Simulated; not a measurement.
# F6RuCu, PBE +U: a self-consistent calculation at fixed positions

Program: an electronic-structure code (development build), plane waves with its own PAW datasets. The cell is a known structure type with other elements put in, then strained and with its atoms displaced. It was generated, and needn't be a real material.

## Input

Lengths are in Å, energies in eV and positions fractional. Keys for the starting density, mixing and convergence are left out.

```yaml
crystal:
  lattice:
    - [2.915361, 1.431207, 4.095352]
    - [-2.142389, 4.374489, -0.046503]
    - [-2.374684, 1.390003, 4.078425]
  atoms:
    - { symbol: F, position: [0.75255, 0.24471, 0.121492] }
    - { symbol: F, position: [0.261983, 0.760575, 0.864253] }
    - { symbol: F, position: [0.734727, 0.608157, 0.533695] }
    - { symbol: F, position: [0.25315, 0.38591, 0.465618] }
    - { symbol: Ru, position: [0.494928, 0.509668, 0.997562] }
    - { symbol: Cu, position: [9.7e-05, 0.009414, 0.993486] }
    - { symbol: F, position: [0.251481, 0.139019, 0.129519] }
    - { symbol: F, position: [0.74739, 0.866265, 0.892084] }
kpoints:
  mp_grid: { grid: [4, 4, 5], shift: [0.0, 0.0, 0.0] }
magnetization:
  spin_polarized: true
scf:
  occupations: { method: fermi_dirac, width: 0.1478 }
hamiltonian:
  pseudopotentials: { kind: paw }
  xc: pbe
  hubbard:
    projectors: all-electron-ortho-atomic
    sites:
      - { species: Cu, l: d, u_eff: 3.41 }
      - { species: Ru, l: d, u_eff: 3.04 }
basis:
  ecutwfc: 420
```

## Result

- Free energy: -17347.0311 eV per cell, -2168.3789 eV per atom (its zero depends on the PAW datasets)
- Energy extrapolated to zero smearing: -17347.0201 eV per cell
- Valence electrons: 77
- k-points at the start of the run: 42
- Spin: collinear
- Total spin moment of the cell: about 3.0 μB

Electrons near each atom are the smooth valence density's integral over a sphere (radii in Å: F 0.96, Ru 1.40, Cu 1.40). The spheres may overlap, only waves up to 11 Å⁻¹ are summed, and the values aren't ionic charges. The spin moments are the program's own, from other spheres that don't overlap.

| Atom | Electrons | Spin moment, μB |
|---|---|---|
| F 1 | 6.77 | 0.07 |
| F 2 | 6.79 | 0.07 |
| F 3 | 6.76 | 0.11 |
| F 4 | 6.78 | 0.11 |
| Ru 5 | 16.37 | 1.11 |
| Cu 6 | 19.32 | 0.73 |
| F 7 | 6.79 | 0.09 |
| F 8 | 6.80 | 0.09 |

Long-wave Fourier components of the smooth valence density, as its integral over the cell times exp(-iG·r), in electrons:

| h k l | d, Å | Re | Im |
|---|---|---|---|
| 1 0 0 | 4.469 | 3.00 | -0.37 |
| 0 1 0 | 4.164 | 3.62 | -0.58 |
| 1 0 1 | 4.099 | 2.72 | 0.57 |
| 0 1 1 | 3.999 | 3.16 | 0.16 |
| 0 0 1 | 3.740 | 31.8 | 0.54 |
| 1 -1 0 | 3.574 | 31.0 | 2.57 |
| 1 1 1 | 3.535 | 31.7 | 0.88 |
| 1 1 0 | 2.700 | 18.4 | -1.94 |
| 1 -1 -1 | 2.624 | 16.4 | 2.15 |
| 2 0 1 | 2.602 | 17.0 | 2.75 |
| 1 -1 1 | 2.545 | 10.4 | 1.92 |
| 1 1 2 | 2.455 | 5.97 | 0.79 |
| 0 2 1 | 2.433 | 6.31 | -1.13 |
| 1 0 -1 | 2.334 | 7.08 | 0.51 |

This state isn't known to be the ground state.
